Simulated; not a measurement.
# Al2K2F8, a composed functional: a self-consistent calculation at fixed positions

Program: an electronic-structure code (development build), plane waves with its own PAW datasets. The cell matches entry 1000207 of the Crystallography Open Database, at 1.014 times its volume per atom.

## Input

Lengths are in Å, energies in eV and positions fractional. Keys for the starting density, mixing and convergence are left out.

```yaml
crystal:
  lattice:
    - [5.068346, 0.0, 0.0]
    - [0.0, 5.068346, 0.0]
    - [0.0, 0.0, 6.187825]
  atoms:
    - { symbol: Al, position: [0.0, 0.0, 0.0] }
    - { symbol: Al, position: [0.5, 0.5, 0.0] }
    - { symbol: K, position: [0.5, 0.0, 0.5] }
    - { symbol: K, position: [0.0, 0.5, 0.5] }
    - { symbol: F, position: [0.2826, 0.2174, 0.0] }
    - { symbol: F, position: [0.7826, 0.2826, 0.0] }
    - { symbol: F, position: [0.7174, 0.7826, 0.0] }
    - { symbol: F, position: [0.2174, 0.7174, 0.0] }
    - { symbol: F, position: [0.0, 0.0, 0.2828] }
    - { symbol: F, position: [0.5, 0.5, 0.7172] }
    - { symbol: F, position: [0.0, 0.0, 0.7172] }
    - { symbol: F, position: [0.5, 0.5, 0.2828] }
kpoints:
  mp_grid: { grid: [4, 4, 3], shift: [0.5, 0.5, 0.5] }
magnetization:
  spin_polarized: false
scf:
  occupations: { method: fermi_dirac }
  lower_state_search: "off"
hamiltonian:
  pseudopotentials: { kind: paw }
  xc:
    exchange: { pbe: { weight: 1.0, kappa: 1.083, mu: 0.1469 } }
    correlation: pbe
basis:
  ecutwfc: 420
```

## Result

- Free energy: -10527.2073 eV per cell, -877.2673 eV per atom (its zero depends on the PAW datasets)
- Energy extrapolated to zero smearing: -10527.2073 eV per cell
- Valence electrons: 80
- k-points at the start of the run: 6
- Spin: not polarised

Electrons near each atom are the smooth valence density's integral over a sphere (radii in Å: Al 1.40, K 1.40, F 0.96). The spheres may overlap, only waves up to 11 Å⁻¹ are summed, and the values aren't ionic charges.

| Atom | Electrons |
|---|---|
| Al 1 | 5.06 |
| Al 2 | 5.06 |
| K 3 | 7.81 |
| K 4 | 7.81 |
| F 5 | 6.83 |
| F 6 | 6.83 |
| F 7 | 6.83 |
| F 8 | 6.83 |
| F 9 | 6.78 |
| F 10 | 6.78 |
| F 11 | 6.78 |
| F 12 | 6.78 |

Long-wave Fourier components of the smooth valence density, as its integral over the cell times exp(-iG·r), in electrons:

| h k l | d, Å | Re | Im |
|---|---|---|---|
| 0 0 1 | 6.188 | 9.85 | 0.00 |
| 1 1 0 | 3.584 | 12.9 | 0.00 |
| 1 -1 0 | 3.584 | 12.9 | 0.00 |
| 1 1 1 | 3.101 | 5.76 | 0.00 |
| 1 1 -1 | 3.101 | 5.76 | 0.00 |
| 1 -1 1 | 3.101 | 5.76 | 0.00 |
| 1 -1 -1 | 3.101 | 5.76 | 0.00 |
| 0 0 2 | 3.094 | 13.0 | 0.00 |
| 0 2 0 | 2.534 | 10.5 | 0.00 |
| 2 0 0 | 2.534 | 10.5 | 0.00 |
| 0 2 1 | 2.345 | -28.5 | 0.00 |
| 0 2 -1 | 2.345 | -28.5 | 0.00 |
| 2 0 1 | 2.345 | -28.5 | 0.00 |
| 2 0 -1 | 2.345 | -28.5 | 0.00 |

This state isn't known to be the ground state.
